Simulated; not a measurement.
# K2CaC2N6, a composed functional: a self-consistent calculation at fixed positions

Program: an electronic-structure code (development build), plane waves with its own PAW datasets. The cell is a known structure type with other elements put in, then strained and with its atoms displaced. It was generated, and needn't be a real material.

## Input

Lengths are in Å, energies in eV and positions fractional. Keys for the starting density, mixing and convergence are left out.

```yaml
crystal:
  lattice:
    - [5.39508, 0.006212, 0.04025]
    - [-2.69216, 4.760841, -0.135586]
    - [-2.650518, 1.435059, 5.805917]
  atoms:
    - { symbol: K, position: [0.20834, 0.792155, 0.622409] }
    - { symbol: K, position: [0.80094, 0.22005, 0.372305] }
    - { symbol: Ca, position: [0.994632, 0.006715, 0.997499] }
    - { symbol: C, position: [0.632573, 0.447851, 0.771947] }
    - { symbol: C, position: [0.388576, 0.560758, 0.245719] }
    - { symbol: "N", position: [0.749732, 0.302362, 0.761162] }
    - { symbol: "N", position: [0.72102, 0.709528, 0.763479] }
    - { symbol: "N", position: [0.293918, 0.281463, 0.754006] }
    - { symbol: "N", position: [0.291192, 0.739398, 0.248218] }
    - { symbol: "N", position: [0.683344, 0.736907, 0.238655] }
    - { symbol: "N", position: [0.254126, 0.298883, 0.238305] }
kpoints:
  mp_grid: { grid: [4, 4, 3], shift: [0.0, 0.5, 0.5] }
magnetization:
  spin_polarized: false
scf:
  occupations: { method: gaussian, width: 0.0273 }
  lower_state_search: "off"
hamiltonian:
  pseudopotentials: { kind: paw }
  xc: { exchange: { b88: 0.43, rpw86: 0.57 }, correlation: pbe }
basis:
  ecutwfc: 420
```

## Result

- Free energy: -7753.2341 eV per cell, -704.8395 eV per atom (its zero depends on the PAW datasets)
- Energy extrapolated to zero smearing: -7753.2323 eV per cell
- Valence electrons: 66
- k-points at the start of the run: 24
- Spin: not polarised

Electrons near each atom are the smooth valence density's integral over a sphere (radii in Å: K 1.40, Ca 1.40, C 1.06, N 1.02). The spheres may overlap, only waves up to 11 Å⁻¹ are summed, and the values aren't ionic charges.

| Atom | Electrons |
|---|---|
| K 1 | 7.91 |
| K 2 | 7.91 |
| Ca 3 | 8.87 |
| C 4 | 5.37 |
| C 5 | 5.49 |
| N 6 | 5.13 |
| N 7 | 5.19 |
| N 8 | 4.64 |
| N 9 | 4.99 |
| N 10 | 4.84 |
| N 11 | 5.20 |

Long-wave Fourier components of the smooth valence density, as its integral over the cell times exp(-iG·r), in electrons:

| h k l | d, Å | Re | Im |
|---|---|---|---|
| 0 0 1 | 5.859 | -0.20 | -0.07 |
| 0 1 0 | 4.653 | -0.17 | -0.01 |
| 1 0 0 | 4.527 | 2.24 | 0.28 |
| 1 -1 -1 | 4.487 | 0.75 | 0.08 |
| 1 -1 0 | 4.202 | 6.79 | 2.25 |
| 1 0 -1 | 4.163 | 7.89 | 0.11 |
| 0 1 1 | 4.101 | 5.59 | -1.41 |
| 0 1 -1 | 3.312 | 2.55 | 0.47 |
| 1 0 1 | 3.192 | -0.08 | 1.87 |
| 1 -1 -2 | 3.147 | 1.04 | -1.05 |
| 0 0 2 | 2.929 | -18.2 | 0.78 |
| 1 -1 1 | 2.865 | 23.6 | 0.66 |
| 1 0 -2 | 2.830 | 22.4 | -0.34 |
| 0 1 2 | 2.763 | 22.0 | -0.93 |

This state isn't known to be the ground state.
